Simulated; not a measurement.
# PtCoF6, r2SCAN +U: a self-consistent calculation at fixed positions

Program: an electronic-structure code (development build), plane waves with its own PAW datasets. The cell matches entry 1536613 of the Crystallography Open Database, at 0.960 times its volume per atom.

## Input

Lengths are in Å, energies in eV and positions fractional. Keys for the starting density, mixing and convergence are left out.

```yaml
crystal:
  lattice:
    - [2.46656994, 1.42407909, 4.54177416]
    - [-2.46656994, 1.42407909, 4.54177416]
    - [0.0, -2.84814831, 4.54177416]
  atoms:
    - { symbol: Pt, position: [0.0, 0.0, 0.0] }
    - { symbol: Co, position: [0.5, 0.5, 0.5] }
    - { symbol: F, position: [0.236, 0.64, 0.875] }
    - { symbol: F, position: [0.875, 0.236, 0.64] }
    - { symbol: F, position: [0.64, 0.875, 0.236] }
    - { symbol: F, position: [0.764, 0.36, 0.125] }
    - { symbol: F, position: [0.125, 0.764, 0.36] }
    - { symbol: F, position: [0.36, 0.125, 0.764] }
kpoints:
  mp_grid: { grid: [5, 5, 5], shift: [0.5, 0.5, 0.5] }
magnetization:
  spin_polarized: true
scf:
  occupations: { method: fermi_dirac }
hamiltonian:
  pseudopotentials: { kind: paw }
  xc: r2scan
  hubbard:
    projectors: all-electron-ortho-atomic
    sites: [{ species: Co, l: d, u: 2.15, j: 0.64 }]
basis:
  ecutwfc: 500
```

## Result

- Free energy: -22523.4390 eV per cell, -2815.4299 eV per atom (its zero depends on the PAW datasets)
- Energy extrapolated to zero smearing: -22523.4390 eV per cell
- Valence electrons: 77
- k-points at the start of the run: 23
- Spin: collinear
- Total spin moment of the cell: about 3.0 μB

Electrons near each atom are the smooth valence density's integral over a sphere (radii in Å: Pt 1.40, Co 1.39, F 0.96). The spheres may overlap, only waves up to 11 Å⁻¹ are summed, and the values aren't ionic charges. The spin moments are the program's own, from other spheres that don't overlap.

| Atom | Electrons | Spin moment, μB |
|---|---|---|
| Pt 1 | 18.33 | 0.04 |
| Co 2 | 16.80 | 2.59 |
| F 3 | 6.83 | 0.03 |
| F 4 | 6.83 | 0.03 |
| F 5 | 6.83 | 0.03 |
| F 6 | 6.83 | 0.03 |
| F 7 | 6.83 | 0.03 |
| F 8 | 6.83 | 0.03 |

Eigenvalues of the Hubbard occupation matrices (spin up; spin down):

- Co 2 3d: 0.98 0.98 1.00 1.00 1.00; 0.05 0.09 0.09 0.99 0.99

Long-wave Fourier components of the smooth valence density, as its integral over the cell times exp(-iG·r), in electrons:

| h k l | d, Å | Re | Im |
|---|---|---|---|
| 1 1 1 | 4.542 | -0.34 | 0.00 |
| 0 0 1 | 4.077 | 1.09 | 0.00 |
| 0 1 0 | 4.077 | 1.09 | 0.00 |
| 1 0 0 | 4.077 | 1.09 | 0.00 |
| 0 1 1 | 3.619 | 31.2 | 0.00 |
| 1 0 1 | 3.619 | 31.2 | 0.00 |
| 1 1 0 | 3.619 | 31.2 | 0.00 |
| 1 1 2 | 2.663 | 16.2 | 0.00 |
| 1 2 1 | 2.663 | 16.2 | 0.00 |
| 2 1 1 | 2.663 | 16.2 | 0.00 |
| 0 1 -1 | 2.467 | 6.58 | 0.00 |
| 1 0 -1 | 2.467 | 6.58 | 0.00 |
| 1 -1 0 | 2.467 | 6.58 | 0.00 |
| 1 2 2 | 2.297 | -4.11 | 0.00 |

This state isn't known to be the ground state.
